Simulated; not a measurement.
# Ce6Os8Br2, PBE: a self-consistent calculation at fixed positions

Program: an electronic-structure code (development build), plane waves with its own PAW datasets. The cell is disordered. It was generated, and needn't be a real material.

## Input

Lengths are in Å, energies in eV and positions fractional. Keys for the starting density, mixing and convergence are left out.

```yaml
crystal:
  lattice:
    - [5.719237, -0.396662, 4.981972]
    - [0.446895, 8.032398, -0.786756]
    - [-1.91623, -0.931194, 6.591023]
  atoms:
    - { symbol: Ce, position: [0.829099, 0.929861, 0.639613] }
    - { symbol: Ce, position: [0.842097, 0.516663, 0.240774] }
    - { symbol: Ce, position: [0.762536, 0.332714, 0.644029] }
    - { symbol: Ce, position: [0.982823, 0.885464, 0.105014] }
    - { symbol: Ce, position: [0.204481, 0.229866, 0.947438] }
    - { symbol: Ce, position: [0.566737, 0.205145, 0.103702] }
    - { symbol: Os, position: [0.172246, 0.101481, 0.370994] }
    - { symbol: Os, position: [0.412806, 0.386503, 0.568272] }
    - { symbol: Os, position: [0.215408, 0.889937, 0.632018] }
    - { symbol: Os, position: [0.406598, 0.903849, 0.872246] }
    - { symbol: Os, position: [0.430176, 0.591203, 0.913665] }
    - { symbol: Os, position: [0.448171, 0.638641, 0.341212] }
    - { symbol: Os, position: [0.163447, 0.428407, 0.38551] }
    - { symbol: Os, position: [0.609021, 0.837713, 0.070829] }
    - { symbol: Br, position: [0.059729, 0.456496, 0.78353] }
    - { symbol: Br, position: [0.146705, 0.713896, 0.316181] }
kpoints:
  mp_grid: { grid: [3, 3, 3], shift: [0.0, 0.5, 0.0] }
magnetization:
  spin_polarized: false
scf:
  occupations: { method: fermi_dirac }
  lower_state_search: "off"
hamiltonian:
  pseudopotentials: { kind: paw }
  xc: pbe
basis:
  ecutwfc: 420
```

## Result

- Free energy: -136086.0510 eV per cell, -8505.3782 eV per atom (its zero depends on the PAW datasets)
- Energy extrapolated to zero smearing: -136085.5011 eV per cell
- Valence electrons: 214
- k-points at the start of the run: 14
- Spin: not polarised

Electrons near each atom are the smooth valence density's integral over a sphere (radii in Å: Ce 1.40, Os 1.40, Br 1.40). The spheres may overlap, only waves up to 11 Å⁻¹ are summed, and the values aren't ionic charges.

| Atom | Electrons |
|---|---|
| Ce 1 | 9.54 |
| Ce 2 | 9.52 |
| Ce 3 | 9.48 |
| Ce 4 | 9.52 |
| Ce 5 | 9.50 |
| Ce 6 | 9.51 |
| Os 7 | 14.67 |
| Os 8 | 14.85 |
| Os 9 | 14.80 |
| Os 10 | 14.83 |
| Os 11 | 14.72 |
| Os 12 | 14.84 |
| Os 13 | 15.02 |
| Os 14 | 14.81 |
| Br 15 | 6.46 |
| Br 16 | 6.59 |

Long-wave Fourier components of the smooth valence density, as its integral over the cell times exp(-iG·r), in electrons:

| h k l | d, Å | Re | Im |
|---|---|---|---|
| 0 1 0 | 7.840 | -4.50 | 12.1 |
| 1 0 0 | 6.879 | -21.1 | -40.3 |
| 0 0 1 | 6.105 | -4.13 | -6.36 |
| 1 0 1 | 5.973 | -19.6 | 9.18 |
| 0 1 -1 | 5.473 | 14.4 | 5.81 |
| 1 -1 1 | 5.288 | -5.71 | -1.23 |
| 1 1 0 | 5.255 | 7.71 | -13.8 |
| 1 -1 0 | 5.091 | 14.5 | 14.9 |
| 0 1 1 | 4.351 | 17.9 | 27.9 |
| 1 1 1 | 4.350 | -16.3 | 4.87 |
| 0 2 0 | 3.920 | 12.0 | 30.9 |
| 1 0 -1 | 3.838 | -20.8 | 25.2 |
| 2 0 1 | 3.740 | 0.87 | -8.17 |
| 0 2 -1 | 3.715 | 17.4 | -13.4 |

This state isn't known to be the ground state.
